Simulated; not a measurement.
# S4CdRe2, r2SCAN: a self-consistent calculation at fixed positions

Program: an electronic-structure code (development build), plane waves with its own PAW datasets. The cell is disordered. It was generated, and needn't be a real material.

## Input

Lengths are in Å, energies in eV and positions fractional. Keys for the starting density, mixing and convergence are left out.

```yaml
crystal:
  lattice:
    - [5.728336, 0.695659, 0.665036]
    - [0.157318, 5.843738, 0.984575]
    - [-0.305051, -0.154996, 4.787817]
  atoms:
    - { symbol: S, position: [0.887241, 0.719211, 0.679639] }
    - { symbol: S, position: [0.788411, 0.464602, 0.172994] }
    - { symbol: S, position: [0.017987, 0.270683, 0.779122] }
    - { symbol: S, position: [0.487354, 0.662784, 0.498897] }
    - { symbol: Cd, position: [0.269553, 0.830129, 0.978753] }
    - { symbol: Re, position: [0.281501, 0.316632, 0.2633] }
    - { symbol: Re, position: [0.743932, 0.97983, 0.145178] }
kpoints:
  mp_grid: { grid: [3, 3, 4], shift: [0.0, 0.0, 0.0] }
magnetization:
  spin_polarized: false
scf:
  occupations: { method: fermi_dirac, width: 0.1183 }
  lower_state_search: "off"
hamiltonian:
  pseudopotentials: { kind: paw }
  xc: r2scan
basis:
  ecutwfc: 500
```

## Result

- Free energy: -33642.2102 eV per cell, -4806.0300 eV per atom (its zero depends on the PAW datasets)
- Energy extrapolated to zero smearing: -33642.0162 eV per cell
- Valence electrons: 74
- k-points at the start of the run: 19
- Spin: not polarised

Electrons near each atom are the smooth valence density's integral over a sphere (radii in Å: S 1.32, Cd 1.40, Re 1.40). The spheres may overlap, only waves up to 11 Å⁻¹ are summed, and the values aren't ionic charges.

| Atom | Electrons |
|---|---|
| S 1 | 5.05 |
| S 2 | 5.07 |
| S 3 | 5.08 |
| S 4 | 5.10 |
| Cd 5 | 18.58 |
| Re 6 | 12.98 |
| Re 7 | 12.99 |

Long-wave Fourier components of the smooth valence density, as its integral over the cell times exp(-iG·r), in electrons:

| h k l | d, Å | Re | Im |
|---|---|---|---|
| 0 1 0 | 5.802 | 7.21 | 8.62 |
| 1 0 0 | 5.729 | -0.41 | -10.5 |
| 0 0 1 | 4.756 | 19.3 | -14.1 |
| 1 1 0 | 4.444 | 0.55 | -0.93 |
| 0 1 1 | 3.929 | 3.91 | 8.52 |
| 1 -1 0 | 3.787 | -1.94 | 6.88 |
| 1 0 1 | 3.708 | 2.69 | -0.34 |
| 1 0 -1 | 3.612 | -0.17 | -14.1 |
| 0 1 -1 | 3.470 | 22.9 | 10.1 |
| 1 1 1 | 3.456 | 22.6 | 3.83 |
| 1 1 -1 | 3.072 | -1.30 | -10.4 |
| 1 -1 -1 | 3.061 | -21.5 | 5.96 |
| 0 2 0 | 2.901 | -8.05 | 17.5 |
| 1 -1 1 | 2.873 | -8.03 | -9.64 |

This state isn't known to be the ground state.
